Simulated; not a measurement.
# S4Tl3Ta, PBE: a self-consistent calculation at fixed positions

Program: an electronic-structure code (development build), plane waves with its own PAW datasets. The cell is strained, with displaced atoms. It was generated, and needn't be a real material.

## Input

Lengths are in Å, energies in eV and positions fractional. Keys for the starting density, mixing and convergence are left out.

```yaml
crystal:
  lattice:
    - [-4.098446, 3.852601, 3.841153]
    - [3.869163, -3.807696, 3.566966]
    - [4.094052, 3.803303, -3.796249]
  atoms:
    - { symbol: S, position: [0.378652, 0.34534, 0.342151] }
    - { symbol: S, position: [0.697476, 0.049344, 0.041647] }
    - { symbol: S, position: [0.994914, 0.974319, 0.630294] }
    - { symbol: S, position: [0.024919, 0.684985, 0.999617] }
    - { symbol: Tl, position: [0.014307, 0.46673, 0.505322] }
    - { symbol: Tl, position: [0.514727, 0.015138, 0.549316] }
    - { symbol: Tl, position: [0.568284, 0.521421, 0.012243] }
    - { symbol: Ta, position: [0.021039, 0.033772, 0.042812] }
kpoints:
  mp_grid: { grid: [4, 4, 3], shift: [0.0, 0.0, 0.0] }
magnetization:
  spin_polarized: false
scf:
  occupations: { method: tetrahedron }
  lower_state_search: "off"
hamiltonian:
  pseudopotentials: { kind: paw }
  xc: pbe
basis:
  ecutwfc: 420
```

## Result

- Free energy: -47877.0378 eV per cell, -5984.6297 eV per atom (its zero depends on the PAW datasets)
- Valence electrons: 76
- k-points at the start of the run: 26
- Spin: not polarised

Electrons near each atom are the smooth valence density's integral over a sphere (radii in Å: S 1.32, Tl 1.40, Ta 1.40). The spheres may overlap, only waves up to 11 Å⁻¹ are summed, and the values aren't ionic charges.

| Atom | Electrons |
|---|---|
| S 1 | 5.51 |
| S 2 | 5.44 |
| S 3 | 5.15 |
| S 4 | 5.42 |
| Tl 5 | 11.17 |
| Tl 6 | 11.15 |
| Tl 7 | 11.17 |
| Ta 8 | 11.61 |

Long-wave Fourier components of the smooth valence density, as the integral over the cell of the density times exp(-iG·r), in electrons:

| h k l | d, Å | Re | Im |
|---|---|---|---|
| 1 0 -1 | 5.585 | 3.65 | 6.32 |
| 1 -1 0 | 5.517 | 3.86 | -1.02 |
| 0 0 1 | 5.514 | 3.39 | -1.66 |
| 1 0 0 | 5.352 | 5.14 | 3.53 |
| 0 1 -1 | 5.289 | 4.57 | 1.51 |
| 0 1 0 | 5.262 | 4.47 | -4.04 |
| 1 -1 -1 | 3.976 | 24.0 | 1.62 |
| 1 -1 1 | 3.828 | 24.3 | -9.36 |
| 1 1 -1 | 3.699 | 25.6 | -0.80 |
| 2 -1 -1 | 3.260 | -1.88 | -6.69 |
| 1 0 -2 | 3.245 | -0.34 | 8.37 |
| 2 -1 0 | 3.171 | -1.30 | 0.19 |
| 2 0 -1 | 3.146 | -5.68 | -11.7 |
| 0 1 -2 | 3.144 | -1.93 | 12.3 |

This state isn't known to be the ground state.
